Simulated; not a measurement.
# K2Bi2O8, PBE: a self-consistent calculation at fixed positions

Program: an electronic-structure code (development build), plane waves with its own PAW datasets. The cell is a known structure type with other elements put in, at an estimated volume. It was generated, and needn't be a real material.

## Input

Lengths are in Å, energies in eV and positions fractional. Keys for the starting density, mixing and convergence are left out.

```yaml
crystal:
  lattice:
    - [0.0, 7.761968, 0.0]
    - [7.761968, 0.0, 0.0]
    - [3.880984, 3.880984, -6.02913]
  atoms:
    - { symbol: K, position: [0.0, 0.0, 0.0] }
    - { symbol: K, position: [0.75, 0.25, 0.5] }
    - { symbol: Bi, position: [0.5, 0.5, 0.0] }
    - { symbol: Bi, position: [0.25, 0.75, 0.5] }
    - { symbol: O, position: [0.25, 0.36, 0.64] }
    - { symbol: O, position: [0.11, 0.36, 0.14] }
    - { symbol: O, position: [0.11, 0.0, 0.64] }
    - { symbol: O, position: [0.75, 0.5, 0.14] }
    - { symbol: O, position: [0.5, 0.89, 0.86] }
    - { symbol: O, position: [0.64, 0.89, 0.36] }
    - { symbol: O, position: [0.64, 0.25, 0.86] }
    - { symbol: O, position: [0.0, 0.75, 0.36] }
kpoints:
  mp_grid: { grid: [3, 3, 3], shift: [0.0, 0.0, 0.5] }
magnetization:
  spin_polarized: false
scf:
  occupations: { method: fermi_dirac }
  lower_state_search: "off"
hamiltonian:
  pseudopotentials: { kind: paw }
  xc: pbe
basis:
  ecutwfc: 420
```

## Result

- Free energy: -32379.5489 eV per cell, -2698.2957 eV per atom (its zero depends on the PAW datasets)
- Energy extrapolated to zero smearing: -32378.9263 eV per cell
- Valence electrons: 96
- k-points at the start of the run: 6
- Spin: not polarised

Electrons near each atom are the smooth valence density's integral over a sphere (radii in Å: K 1.40, Bi 1.40, O 0.95). The spheres may overlap, only waves up to 11 Å⁻¹ are summed, and the values aren't ionic charges.

| Atom | Electrons |
|---|---|
| K 1 | 7.84 |
| K 2 | 7.84 |
| Bi 3 | 12.30 |
| Bi 4 | 12.30 |
| O 5 | 5.22 |
| O 6 | 5.22 |
| O 7 | 5.22 |
| O 8 | 5.22 |
| O 9 | 5.22 |
| O 10 | 5.22 |
| O 11 | 5.22 |
| O 12 | 5.22 |

Long-wave Fourier components of the smooth valence density, as its integral over the cell times exp(-iG·r), in electrons:

| h k l | d, Å | Re | Im |
|---|---|---|---|
| 0 1 0 | 6.527 | -3.21 | 3.21 |
| 1 0 0 | 6.527 | -3.21 | -3.21 |
| 0 1 1 | 6.527 | -3.21 | -3.21 |
| 1 0 1 | 6.527 | -3.21 | 3.21 |
| 1 1 0 | 4.059 | 22.4 | 0.00 |
| 1 -1 1 | 4.059 | 22.4 | 0.00 |
| 1 -1 -1 | 4.059 | 22.4 | 0.00 |
| 1 1 2 | 4.059 | 22.4 | 0.00 |
| 0 2 1 | 3.881 | 31.3 | 0.00 |
| 2 0 1 | 3.881 | 31.3 | 0.00 |
| 0 1 -1 | 3.569 | -17.0 | -17.0 |
| 1 0 -1 | 3.569 | -17.0 | 17.0 |
| 0 1 2 | 3.569 | -17.0 | 17.0 |
| 1 0 2 | 3.569 | -17.0 | -17.0 |

This state isn't known to be the ground state.
